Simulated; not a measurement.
# Sm2SnIn5, PBE: a self-consistent calculation at fixed positions

Program: an electronic-structure code (development build), plane waves with its own PAW datasets. The cell is a crystal's, with a point defect. It was generated, and needn't be a real material.

## Input

Lengths are in Å, energies in eV and positions fractional. Keys for the starting density, mixing and convergence are left out.

```yaml
crystal:
  lattice:
    - [9.393881, 0.255299, 0.02129]
    - [0.127649, 4.558177, 0.176601]
    - [0.010645, 0.176601, 4.65461]
  atoms:
    - { symbol: Sm, position: [0.994259, 0.068735, 0.000247] }
    - { symbol: Sm, position: [0.481949, 0.037157, 0.026448] }
    - { symbol: Sn, position: [0.965693, 0.475458, 0.491755] }
    - { symbol: In, position: [0.505833, 0.513586, 0.522884] }
    - { symbol: In, position: [0.25349, 0.970382, 0.491069] }
    - { symbol: In, position: [0.763175, 0.010228, 0.456562] }
    - { symbol: In, position: [0.221598, 0.489953, 0.012446] }
    - { symbol: In, position: [0.778585, 0.526312, 0.007628] }
kpoints:
  mp_grid: { grid: [2, 4, 4], shift: [0.5, 0.5, 0.5] }
magnetization:
  spin_polarized: false
scf:
  occupations: { method: fermi_dirac }
  lower_state_search: "off"
hamiltonian:
  pseudopotentials: { kind: paw }
  xc: pbe
basis:
  ecutwfc: 420
```

## Result

- Free energy: -50495.5480 eV per cell, -6311.9435 eV per atom (its zero depends on the PAW datasets)
- Energy extrapolated to zero smearing: -50494.7937 eV per cell
- Valence electrons: 111
- k-points at the start of the run: 16
- Spin: not polarised

Electrons near each atom are the smooth valence density's integral over a sphere (radii in Å: Sm 1.40, Sn 1.40, In 1.40). The spheres may overlap, only waves up to 11 Å⁻¹ are summed, and the values aren't ionic charges.

| Atom | Electrons |
|---|---|
| Sm 1 | 13.92 |
| Sm 2 | 13.74 |
| Sn 3 | 12.39 |
| In 4 | 11.47 |
| In 5 | 11.48 |
| In 6 | 11.54 |
| In 7 | 11.51 |
| In 8 | 11.59 |

Long-wave Fourier components of the smooth valence density, as its integral over the cell times exp(-iG·r), in electrons:

| h k l | d, Å | Re | Im |
|---|---|---|---|
| 1 0 0 | 9.383 | 5.79 | 2.04 |
| 2 0 0 | 4.691 | 4.68 | 9.52 |
| 0 0 1 | 4.644 | 3.34 | -5.67 |
| 0 1 0 | 4.543 | 1.65 | -6.35 |
| 1 1 0 | 4.180 | -3.43 | -7.63 |
| 1 0 1 | 4.165 | 4.14 | -3.45 |
| 1 0 -1 | 4.160 | 0.95 | -2.53 |
| 1 -1 0 | 4.004 | -4.17 | 1.27 |
| 0 1 1 | 3.379 | 1.75 | -9.77 |
| 2 1 0 | 3.357 | 1.30 | -7.13 |
| 2 0 1 | 3.303 | 3.90 | 0.90 |
| 2 0 -1 | 3.298 | 1.98 | -4.73 |
| 1 1 1 | 3.223 | -5.27 | 4.97 |
| 2 -1 0 | 3.178 | -0.44 | 9.45 |

This state isn't known to be the ground state.
